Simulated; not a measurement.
# YTl3, PBE: a self-consistent calculation at fixed positions

Program: an electronic-structure code (development build), plane waves with its own PAW datasets. The cell is a known structure type with other elements put in, then strained and with its atoms displaced. It was generated, and needn't be a real material.

## Input

Lengths are in Å, energies in eV and positions fractional. Keys for the starting density, mixing and convergence are left out.

```yaml
crystal:
  lattice:
    - [4.824319, -0.176986, 0.026239]
    - [-0.176986, 4.700481, -0.022603]
    - [0.026239, -0.022603, 4.803621]
  atoms:
    - { symbol: "Y", position: [0.072141, 0.988402, 0.972836] }
    - { symbol: Tl, position: [0.038271, 0.493398, 0.504553] }
    - { symbol: Tl, position: [0.488195, 0.972837, 0.443916] }
    - { symbol: Tl, position: [0.553121, 0.522264, 0.023588] }
kpoints:
  mp_grid: { grid: [4, 4, 4], shift: [0.5, 0.5, 0.5] }
magnetization:
  spin_polarized: false
scf:
  occupations: { method: fermi_dirac }
  lower_state_search: "off"
hamiltonian:
  pseudopotentials: { kind: paw }
  xc: pbe
basis:
  ecutwfc: 420
```

## Result

- Free energy: -38181.5424 eV per cell, -9545.3856 eV per atom (its zero depends on the PAW datasets)
- Energy extrapolated to zero smearing: -38181.4936 eV per cell
- Valence electrons: 50
- k-points at the start of the run: 32
- Spin: not polarised

Electrons near each atom are the smooth valence density's integral over a sphere (radii in Å: Y 1.40, Tl 1.40). The spheres may overlap, only waves up to 11 Å⁻¹ are summed, and the values aren't ionic charges.

| Atom | Electrons |
|---|---|
| Y 1 | 8.83 |
| Tl 2 | 11.34 |
| Tl 3 | 11.37 |
| Tl 4 | 11.35 |

Long-wave Fourier components of the smooth valence density, as its integral over the cell times exp(-iG·r), in electrons:

| h k l | d, Å | Re | Im |
|---|---|---|---|
| 1 0 0 | 4.814 | -2.59 | -3.28 |
| 0 0 1 | 4.803 | -1.68 | -3.25 |
| 0 1 0 | 4.691 | -2.16 | 3.17 |
| 1 -1 0 | 3.491 | -2.58 | -1.63 |
| 1 0 1 | 3.418 | -1.73 | 7.30 |
| 1 0 -1 | 3.383 | -3.05 | -2.50 |
| 0 1 -1 | 3.371 | -1.86 | 1.34 |
| 0 1 1 | 3.341 | -0.76 | -0.16 |
| 1 1 0 | 3.242 | -2.80 | -5.82 |
| 1 -1 1 | 2.843 | 23.1 | -4.23 |
| 1 -1 -1 | 2.805 | 22.0 | -7.73 |
| 1 1 1 | 2.688 | 20.2 | -2.41 |
| 1 1 -1 | 2.686 | 21.5 | -5.96 |
| 2 0 0 | 2.407 | 16.2 | -7.92 |

This state isn't known to be the ground state.
